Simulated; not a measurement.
# CHBr, a composed functional: a self-consistent calculation at fixed positions

Program: an electronic-structure code (development build), plane waves with its own PAW datasets. The system is an isolated atom, molecule or cluster in a periodic box.

## Input

Lengths are in Å, energies in eV and positions fractional. Keys for the starting density, mixing and convergence are left out.

```yaml
crystal:
  lattice:
    - [10.580439, 0.0, 0.0]
    - [0.0, 10.51737, 0.0]
    - [0.0, 0.0, 12.292948]
  atoms:
    - { symbol: C, position: [0.525800968, 0.460798473, 0.539187616], spin: 2.0 }
    - { symbol: H, position: [0.537398952, 0.539201527, 0.5983351] }
    - { symbol: Br, position: [0.462601048, 0.525723513, 0.4016649] }
kpoints:
  mp_grid: { grid: [1, 1, 1], shift: [0.0, 0.0, 0.0] }
magnetization:
  spin_polarized: true
scf:
  occupations: { method: fermi_dirac }
hamiltonian:
  pseudopotentials: { kind: paw }
  xc: { exchange: r2scan, correlation: pbe }
basis:
  ecutwfc: 500
```

## Result

- Free energy: -3056.2467 eV per cell, -1018.7489 eV per atom (its zero depends on the PAW datasets)
- Energy extrapolated to zero smearing: -3056.2467 eV per cell
- Valence electrons: 12
- k-points at the start of the run: 1
- Spin: collinear, with every site's spin moment under 0.01 μB

Electrons near each atom are the smooth valence density's integral over a sphere (radii in Å: C 1.06, H 0.66, Br 1.40). The spheres may overlap, only waves up to 11 Å⁻¹ are summed, and the values aren't ionic charges.

| Atom | Electrons |
|---|---|
| C 1 | 3.56 |
| H 2 | 0.86 |
| Br 3 | 6.15 |

Long-wave Fourier components of the smooth valence density, as its integral over the cell times exp(-iG·r), in electrons:

| h k l | d, Å | Re | Im |
|---|---|---|---|
| 0 0 1 | 12.293 | -9.97 | -2.39 |
| 1 0 0 | 10.580 | -11.0 | -0.67 |
| 0 1 0 | 10.517 | -11.0 | 0.24 |
| 1 0 1 | 8.019 | 8.08 | 2.53 |
| 1 0 -1 | 8.019 | 10.2 | -1.68 |
| 0 1 1 | 7.992 | 9.80 | 2.12 |
| 0 1 -1 | 7.992 | 8.43 | -2.22 |
| 1 1 0 | 7.459 | 10.4 | 0.42 |
| 1 -1 0 | 7.459 | 9.73 | 0.80 |
| 1 1 1 | 6.377 | -8.32 | -2.38 |
| 1 1 -1 | 6.377 | -9.05 | 1.64 |
| 1 -1 1 | 6.377 | -6.47 | -2.23 |
| 1 -1 -1 | 6.377 | -9.70 | 1.41 |
| 0 0 2 | 6.146 | 5.27 | 2.93 |

This state isn't known to be the ground state.
